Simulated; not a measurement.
# S6La, r2SCAN: a self-consistent calculation at fixed positions

Program: an electronic-structure code (development build), plane waves with its own PAW datasets. The system is an isolated atom, molecule or cluster in a periodic box.

## Input

Lengths are in Å, energies in eV and positions fractional. Keys for the starting density, mixing and convergence are left out.

```yaml
crystal:
  lattice:
    - [11.045619, 0.0, 0.0]
    - [0.0, 11.93203, 0.0]
    - [0.0, 0.0, 11.492686]
  atoms:
    - { symbol: S, position: [0.662017, 0.504060096, 0.32483542] }
    - { symbol: La, position: [0.486346796, 0.500029636, 0.50066603] }
    - { symbol: S, position: [0.633813643, 0.35679109, 0.62403303] }
    - { symbol: S, position: [0.392838637, 0.312874785, 0.400998961] }
    - { symbol: S, position: [0.351390523, 0.638160011, 0.375609456] }
    - { symbol: S, position: [0.600870402, 0.687125215, 0.606559079] }
    - { symbol: S, position: [0.337983, 0.49252973, 0.67516458] }
kpoints:
  mp_grid: { grid: [1, 1, 1], shift: [0.0, 0.0, 0.0] }
magnetization:
  spin_polarized: true
scf:
  occupations: { method: fermi_dirac }
hamiltonian:
  pseudopotentials: { kind: paw }
  xc: r2scan
basis:
  ecutwfc: 500
```

## Result

- Free energy: -11691.7902 eV per cell, -1670.2557 eV per atom (its zero depends on the PAW datasets)
- Energy extrapolated to zero smearing: -11691.6960 eV per cell
- Valence electrons: 47
- k-points at the start of the run: 1
- Spin: collinear
- Total spin moment of the cell: about 9.0 μB

Electrons near each atom are the smooth valence density's integral over a sphere (radii in Å: S 1.32, La 1.40). The spheres may overlap, only waves up to 11 Å⁻¹ are summed, and the values aren't ionic charges. The spin moments are the program's own, from other spheres that don't overlap.

| Atom | Electrons | Spin moment, μB |
|---|---|---|
| S 1 | 4.86 | 1.22 |
| La 2 | 8.36 | 0.08 |
| S 3 | 4.88 | 1.19 |
| S 4 | 4.90 | 1.12 |
| S 5 | 4.94 | 1.04 |
| S 6 | 4.86 | 1.24 |
| S 7 | 4.96 | 1.00 |

Long-wave Fourier components of the smooth valence density, as its integral over the cell times exp(-iG·r), in electrons:

| h k l | d, Å | Re | Im |
|---|---|---|---|
| 0 1 0 | 11.932 | -33.0 | -0.23 |
| 0 0 1 | 11.493 | -32.2 | 0.25 |
| 1 0 0 | 11.046 | -31.9 | -1.40 |
| 0 1 1 | 8.277 | 22.5 | 0.25 |
| 0 1 -1 | 8.277 | 22.0 | 0.30 |
| 1 1 0 | 8.106 | 22.4 | 1.49 |
| 1 -1 0 | 8.106 | 22.2 | 0.86 |
| 1 0 1 | 7.964 | 21.5 | 0.72 |
| 1 0 -1 | 7.964 | 24.8 | 1.80 |
| 1 1 1 | 6.624 | -17.8 | -1.31 |
| 1 1 -1 | 6.624 | -13.9 | -1.34 |
| 1 -1 1 | 6.624 | -20.1 | -0.29 |
| 1 -1 -1 | 6.624 | -13.0 | -1.18 |
| 0 2 0 | 5.966 | 9.05 | 0.14 |

This state isn't known to be the ground state.
